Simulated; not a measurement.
# N2La2, r2SCAN: a self-consistent calculation at fixed positions

Program: an electronic-structure code (development build), plane waves with its own PAW datasets. The cell is strained, with displaced atoms. It was generated, and needn't be a real material.

## Input

Lengths are in Å, energies in eV and positions fractional. Keys for the starting density, mixing and convergence are left out.

```yaml
crystal:
  lattice:
    - [-2.807575, 5.423986, 2.597228]
    - [2.689086, -0.055541, 2.589821]
    - [2.656211, 2.647644, -0.022666]
  atoms:
    - { symbol: "N", position: [0.225759, 0.759267, 0.492552] }
    - { symbol: "N", position: [0.771333, 0.23958, 0.48601] }
    - { symbol: La, position: [0.000701, 0.022089, 0.985587] }
    - { symbol: La, position: [0.495958, 0.492653, 0.999838] }
kpoints:
  mp_grid: { grid: [3, 6, 6], shift: [0.5, 0.5, 0.0] }
magnetization:
  spin_polarized: false
scf:
  occupations: { method: methfessel_paxton, width: 0.093 }
  lower_state_search: "off"
hamiltonian:
  pseudopotentials: { kind: paw }
  xc: r2scan
basis:
  ecutwfc: 500
```

## Result

- Free energy: -13304.7606 eV per cell, -3326.1901 eV per atom (its zero depends on the PAW datasets)
- Energy extrapolated to zero smearing: -13304.7607 eV per cell
- Valence electrons: 32
- k-points at the start of the run: 54
- Spin: not polarised

Electrons near each atom are the smooth valence density's integral over a sphere (radii in Å: N 1.02, La 1.40). The spheres may overlap, only waves up to 11 Å⁻¹ are summed, and the values aren't ionic charges.

| Atom | Electrons |
|---|---|
| N 1 | 4.77 |
| N 2 | 4.74 |
| La 3 | 8.29 |
| La 4 | 8.19 |

Long-wave Fourier components of the smooth valence density, as its integral over the cell times exp(-iG·r), in electrons:

| h k l | d, Å | Re | Im |
|---|---|---|---|
| 1 0 0 | 6.228 | 1.44 | -0.23 |
| 1 0 1 | 3.218 | -0.92 | 0.20 |
| 0 1 1 | 3.204 | -0.59 | -0.48 |
| 0 1 0 | 3.166 | 0.48 | -0.81 |
| 2 0 0 | 3.114 | 1.50 | 0.05 |
| 1 -1 0 | 3.108 | 1.32 | 0.45 |
| 0 0 1 | 3.061 | 1.12 | -0.11 |
| 1 1 1 | 3.025 | 1.06 | -0.50 |
| 1 -1 -1 | 2.701 | 13.0 | -0.33 |
| 2 0 1 | 2.692 | 12.8 | 0.98 |
| 1 1 0 | 2.603 | 12.3 | -0.13 |
| 2 -1 0 | 2.510 | -1.98 | 0.34 |
| 1 0 -1 | 2.436 | -0.89 | -0.26 |
| 2 1 1 | 2.406 | -1.07 | -0.49 |

This state isn't known to be the ground state.
